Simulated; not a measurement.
# Ge2FeNi2, revPBE: a self-consistent calculation at fixed positions

Program: an electronic-structure code (development build), plane waves with its own PAW datasets. The cell is a known structure type with other elements put in, then strained and with its atoms displaced. It was generated, and needn't be a real material.

## Input

Lengths are in Å, energies in eV and positions fractional. Keys for the starting density, mixing and convergence are left out.

```yaml
crystal:
  lattice:
    - [-0.044707, 3.94822, 0.051632]
    - [3.926701, -0.044707, -0.040817]
    - [1.988582, 1.891563, -4.549116]
  atoms:
    - { symbol: Ge, position: [0.30724, 0.342636, 0.269879] }
    - { symbol: Ge, position: [0.655759, 0.636381, 0.748359] }
    - { symbol: Fe, position: [0.056296, 0.029002, 0.988669] }
    - { symbol: Ni, position: [0.731783, 0.244024, 0.503477] }
    - { symbol: Ni, position: [0.307241, 0.739576, 0.451836] }
kpoints:
  mp_grid: { grid: [5, 5, 4], shift: [0.5, 0.5, 0.5] }
magnetization:
  spin_polarized: false
scf:
  occupations: { method: gaussian, width: 0.1843 }
  lower_state_search: "off"
hamiltonian:
  pseudopotentials: { kind: paw }
  xc: revpbe
basis:
  ecutwfc: 420
```

## Result

- Free energy: -24766.4760 eV per cell, -4953.2952 eV per atom (its zero depends on the PAW datasets)
- Energy extrapolated to zero smearing: -24766.4294 eV per cell
- Valence electrons: 80
- k-points at the start of the run: 50
- Spin: not polarised

Electrons near each atom are the smooth valence density's integral over a sphere (radii in Å: Ge 1.40, Fe 1.40, Ni 1.38). The spheres may overlap, only waves up to 11 Å⁻¹ are summed, and the values aren't ionic charges.

| Atom | Electrons |
|---|---|
| Ge 1 | 13.74 |
| Ge 2 | 13.33 |
| Fe 3 | 15.13 |
| Ni 4 | 18.17 |
| Ni 5 | 18.15 |

Long-wave Fourier components of the smooth valence density, as its integral over the cell times exp(-iG·r), in electrons:

| h k l | d, Å | Re | Im |
|---|---|---|---|
| 0 0 1 | 4.553 | -18.8 | -3.33 |
| 1 0 0 | 3.656 | -4.81 | -4.68 |
| 0 1 1 | 3.632 | 1.52 | -0.56 |
| 1 0 1 | 3.587 | -3.91 | -4.54 |
| 0 1 0 | 3.578 | -0.86 | -3.15 |
| 1 -1 0 | 2.815 | 3.91 | 3.51 |
| 1 1 1 | 2.752 | 0.56 | -4.59 |
| 1 0 -1 | 2.437 | 33.5 | -3.88 |
| 1 -1 -1 | 2.430 | 26.7 | -9.70 |
| 0 1 2 | 2.425 | 14.2 | -3.63 |
| 0 1 -1 | 2.378 | 19.7 | -0.46 |
| 1 0 2 | 2.376 | 21.2 | -1.70 |
| 1 1 0 | 2.360 | 24.4 | -7.91 |
| 1 -1 1 | 2.359 | 34.9 | -1.84 |

This state isn't known to be the ground state.
